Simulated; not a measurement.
# CsBr, a composed functional: a self-consistent calculation at fixed positions

Program: an electronic-structure code (development build), plane waves with its own PAW datasets. The cell is a known structure type with other elements put in, at an estimated volume. It was generated, and needn't be a real material.

## Input

Lengths are in Å, energies in eV and positions fractional. Keys for the starting density, mixing and convergence are left out.

```yaml
crystal:
  lattice:
    - [0.0, 3.675811, 3.675811]
    - [3.675811, 0.0, 3.675811]
    - [3.675811, 3.675811, 0.0]
  atoms:
    - { symbol: Cs, position: [0.0, 0.0, 0.0] }
    - { symbol: Br, position: [0.5, 0.5, 0.5] }
kpoints:
  mp_grid: { grid: [3, 3, 3], shift: [0, 0, 0] }
magnetization:
  spin_polarized: false
scf:
  occupations: { method: fermi_dirac }
hamiltonian:
  pseudopotentials: { kind: paw }
  xc: { exchange: pbesol, correlation: pbesol, exx: { coeff: 0.395 } }
basis:
  ecutwfc: 420
```

## Result

The hybrid ran on the mesh above. Its free energy and density were then corrected to a 4×4×4 mesh, by adding the change that a PBEsol run showed between the two meshes.

- Free energy: -8393.9959 eV per cell, -4196.9980 eV per atom (its zero depends on the PAW datasets)
- Valence electrons: 16
- k-points at the start of the run: 4
- Spin: not polarised

Electrons near each atom are the smooth valence density's integral over a sphere (radii in Å: Cs 1.40, Br 1.40). The spheres may overlap, only waves up to 11 Å⁻¹ are summed, and the values aren't ionic charges.

| Atom | Electrons |
|---|---|
| Cs 1 | 6.68 |
| Br 2 | 6.10 |

Long-wave Fourier components of the smooth valence density, as its integral over the cell times exp(-iG·r), in electrons:

| h k l | d, Å | Re | Im |
|---|---|---|---|
| 0 0 1 | 4.245 | 0.31 | 0.00 |
| 0 1 0 | 4.245 | 0.31 | 0.00 |
| 1 0 0 | 4.245 | 0.31 | 0.00 |
| 1 1 1 | 4.245 | 0.31 | 0.00 |
| 0 1 1 | 3.676 | 8.23 | 0.00 |
| 1 0 1 | 3.676 | 8.23 | 0.00 |
| 1 1 0 | 3.676 | 8.23 | 0.00 |
| 0 1 -1 | 2.599 | 4.14 | 0.00 |
| 1 0 -1 | 2.599 | 4.14 | 0.00 |
| 1 1 2 | 2.599 | 4.14 | 0.00 |
| 1 2 1 | 2.599 | 4.14 | 0.00 |
| 1 -1 0 | 2.599 | 4.14 | 0.00 |
| 2 1 1 | 2.599 | 4.14 | 0.00 |
| 0 0 2 | 2.122 | 1.88 | 0.00 |

This state isn't known to be the ground state.
